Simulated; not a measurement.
# Si2O8Cr2, r2SCAN +U: a self-consistent calculation at fixed positions

Program: an electronic-structure code (development build), plane waves with its own PAW datasets. The cell is a known structure type with other elements put in, at an estimated volume. It was generated, and needn't be a real material.

## Input

Lengths are in Å, energies in eV and positions fractional. Keys for the starting density, mixing and convergence are left out.

```yaml
crystal:
  lattice:
    - [-3.326607, 3.326607, 2.920153]
    - [3.326607, -3.326607, 2.920153]
    - [3.326607, 3.326607, -2.920153]
  atoms:
    - { symbol: Si, position: [0.875, 0.125, 0.75] }
    - { symbol: Si, position: [0.125, 0.875, 0.25] }
    - { symbol: O, position: [0.633, 0.197, 0.436] }
    - { symbol: O, position: [0.197, 0.261, 0.564] }
    - { symbol: O, position: [0.261, 0.197, 0.064] }
    - { symbol: O, position: [0.197, 0.633, 0.936] }
    - { symbol: O, position: [0.367, 0.803, 0.564] }
    - { symbol: O, position: [0.803, 0.367, 0.064] }
    - { symbol: O, position: [0.739, 0.803, 0.936] }
    - { symbol: O, position: [0.803, 0.739, 0.436] }
    - { symbol: Cr, position: [0.625, 0.375, 0.25] }
    - { symbol: Cr, position: [0.375, 0.625, 0.75] }
kpoints:
  mp_grid: { grid: [4, 4, 4], shift: [0.5, 0.5, 0.5] }
magnetization:
  spin_polarized: false
scf:
  occupations: { method: fermi_dirac }
  lower_state_search: "off"
hamiltonian:
  pseudopotentials: { kind: paw }
  xc: r2scan
  hubbard:
    projectors: all-electron-ortho-atomic
    sites: [{ species: Cr, l: d, u: 1.93, j: 0.95 }]
basis:
  ecutwfc: 500
```

## Result

- Free energy: -12585.3120 eV per cell, -1048.7760 eV per atom (its zero depends on the PAW datasets)
- Energy extrapolated to zero smearing: -12585.2767 eV per cell
- Valence electrons: 84
- k-points at the start of the run: 11
- Spin: not polarised

Electrons near each atom are the smooth valence density's integral over a sphere (radii in Å: Si 1.40, O 0.95, Cr 1.40). The spheres may overlap, only waves up to 11 Å⁻¹ are summed, and the values aren't ionic charges.

| Atom | Electrons |
|---|---|
| Si 1 | 3.14 |
| Si 2 | 3.14 |
| O 3 | 5.81 |
| O 4 | 5.81 |
| O 5 | 5.81 |
| O 6 | 5.81 |
| O 7 | 5.81 |
| O 8 | 5.81 |
| O 9 | 5.81 |
| O 10 | 5.81 |
| Cr 11 | 17.44 |
| Cr 12 | 17.44 |

Eigenvalues of the Hubbard occupation matrices (for one spin):

- Cr 11 3d: 0.39 0.42 0.42 0.44 0.54
- Cr 12 3d: 0.39 0.42 0.42 0.44 0.54

Long-wave Fourier components of the smooth valence density, as its integral over the cell times exp(-iG·r), in electrons:

| h k l | d, Å | Re | Im |
|---|---|---|---|
| 0 1 0 | 4.389 | -13.9 | 0.00 |
| 0 1 -1 | 4.389 | 13.9 | 0.00 |
| 1 0 0 | 4.389 | -13.9 | 0.00 |
| 1 0 -1 | 4.389 | -13.9 | 0.00 |
| 1 -1 1 | 3.327 | -27.6 | 0.00 |
| 1 -1 -1 | 3.327 | 27.6 | 0.00 |
| 0 1 1 | 2.651 | -20.9 | 0.00 |
| 0 1 -2 | 2.651 | 20.9 | 0.00 |
| 1 0 1 | 2.651 | 20.9 | 0.00 |
| 1 0 -2 | 2.651 | 20.9 | 0.00 |
| 1 -2 0 | 2.651 | 20.9 | 0.00 |
| 1 -2 1 | 2.651 | 20.9 | 0.00 |
| 2 -1 0 | 2.651 | 20.9 | 0.00 |
| 2 -1 -1 | 2.651 | -20.9 | 0.00 |

This state isn't known to be the ground state.
